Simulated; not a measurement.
# MnCe7O16, r2SCAN: a self-consistent calculation at fixed positions

Program: an electronic-structure code (development build), plane waves with its own PAW datasets. The cell is a crystal's, with a point defect. It was generated, and needn't be a real material.

## Input

Lengths are in Å, energies in eV and positions fractional. Keys for the starting density, mixing and convergence are left out.

```yaml
crystal:
  lattice:
    - [0.0, 5.39065048, 5.39065048]
    - [5.39065048, 0.0, 5.39065048]
    - [5.39065048, 5.39065048, 0.0]
  atoms:
    - { symbol: Mn, position: [0.0, 0.0, 0.0], spin: 3.0 }
    - { symbol: Ce, position: [0.0, 0.0, 0.5] }
    - { symbol: Ce, position: [0.0, 0.5, 0.0] }
    - { symbol: Ce, position: [0.0, 0.5, 0.5] }
    - { symbol: Ce, position: [0.5, 0.0, 0.0] }
    - { symbol: Ce, position: [0.5, 0.0, 0.5] }
    - { symbol: Ce, position: [0.5, 0.5, 0.0] }
    - { symbol: Ce, position: [0.5, 0.5, 0.5] }
    - { symbol: O, position: [0.125, 0.125, 0.125] }
    - { symbol: O, position: [0.125, 0.125, 0.625] }
    - { symbol: O, position: [0.125, 0.625, 0.125] }
    - { symbol: O, position: [0.125, 0.625, 0.625] }
    - { symbol: O, position: [0.625, 0.125, 0.125] }
    - { symbol: O, position: [0.625, 0.125, 0.625] }
    - { symbol: O, position: [0.625, 0.625, 0.125] }
    - { symbol: O, position: [0.625, 0.625, 0.625] }
    - { symbol: O, position: [0.375, 0.375, 0.375] }
    - { symbol: O, position: [0.375, 0.375, 0.875] }
    - { symbol: O, position: [0.375, 0.875, 0.375] }
    - { symbol: O, position: [0.375, 0.875, 0.875] }
    - { symbol: O, position: [0.875, 0.375, 0.375] }
    - { symbol: O, position: [0.875, 0.375, 0.875] }
    - { symbol: O, position: [0.875, 0.875, 0.375] }
    - { symbol: O, position: [0.875, 0.875, 0.875] }
kpoints:
  mp_grid: { grid: [3, 3, 3], shift: [0.0, 0.0, 0.0] }
magnetization:
  spin_polarized: true
scf:
  occupations: { method: fermi_dirac, width: 0.0359 }
hamiltonian:
  pseudopotentials: { kind: paw }
  xc: r2scan
basis:
  ecutwfc: 500
```

## Result

- Free energy: -59167.2429 eV per cell, -2465.3018 eV per atom (its zero depends on the PAW datasets)
- Energy extrapolated to zero smearing: -59167.2177 eV per cell
- Valence electrons: 195
- k-points at the start of the run: 4
- Spin: collinear
- Total spin moment of the cell: about 3.0 μB

Electrons near each atom are the smooth valence density's integral over a sphere (radii in Å: Mn 1.40, Ce 1.40, O 0.95). The spheres may overlap, only waves up to 11 Å⁻¹ are summed, and the values aren't ionic charges. The spin moments are the program's own, from other spheres that don't overlap.

| Atom | Electrons | Spin moment, μB |
|---|---|---|
| Mn 1 | 13.65 | 3.90 |
| Ce 2 | 9.42 | 0.02 |
| Ce 3 | 9.42 | 0.02 |
| Ce 4 | 9.42 | 0.02 |
| Ce 5 | 9.42 | 0.02 |
| Ce 6 | 9.42 | 0.02 |
| Ce 7 | 9.42 | 0.02 |
| Ce 8 | 9.42 | 0.00 |
| O 9 | 5.67 | -0.14 |
| O 10 | 5.67 | -0.14 |
| O 11 | 5.67 | -0.14 |
| O 12 | 5.74 | -0.03 |
| O 13 | 5.67 | -0.14 |
| O 14 | 5.74 | -0.03 |
| O 15 | 5.74 | -0.03 |
| O 16 | 5.74 | -0.03 |
| O 17 | 5.74 | -0.03 |
| O 18 | 5.74 | -0.03 |
| O 19 | 5.74 | -0.03 |
| O 20 | 5.67 | -0.14 |
| O 21 | 5.74 | -0.03 |
| O 22 | 5.67 | -0.14 |
| O 23 | 5.67 | -0.14 |
| O 24 | 5.67 | -0.14 |

Long-wave Fourier components of the smooth valence density, as its integral over the cell times exp(-iG·r), in electrons:

| h k l | d, Å | Re | Im |
|---|---|---|---|
| 0 0 1 | 6.225 | 4.11 | 0.00 |
| 0 1 0 | 6.225 | 4.11 | 0.00 |
| 1 0 0 | 6.225 | 4.11 | 0.00 |
| 1 1 1 | 6.225 | 4.11 | 0.00 |
| 0 1 1 | 5.391 | 4.41 | 0.00 |
| 1 0 1 | 5.391 | 4.41 | 0.00 |
| 1 1 0 | 5.391 | 4.41 | 0.00 |
| 0 1 -1 | 3.812 | 5.06 | 0.00 |
| 1 0 -1 | 3.812 | 5.06 | 0.00 |
| 1 1 2 | 3.812 | 5.06 | 0.00 |
| 1 -1 0 | 3.812 | 5.06 | 0.00 |
| 1 2 1 | 3.812 | 5.06 | 0.00 |
| 2 1 1 | 3.812 | 5.06 | 0.00 |
| 0 1 2 | 3.251 | 5.53 | 0.00 |

This state isn't known to be the ground state. An open f shell has many self-consistent states, and a run often ends in a higher one.
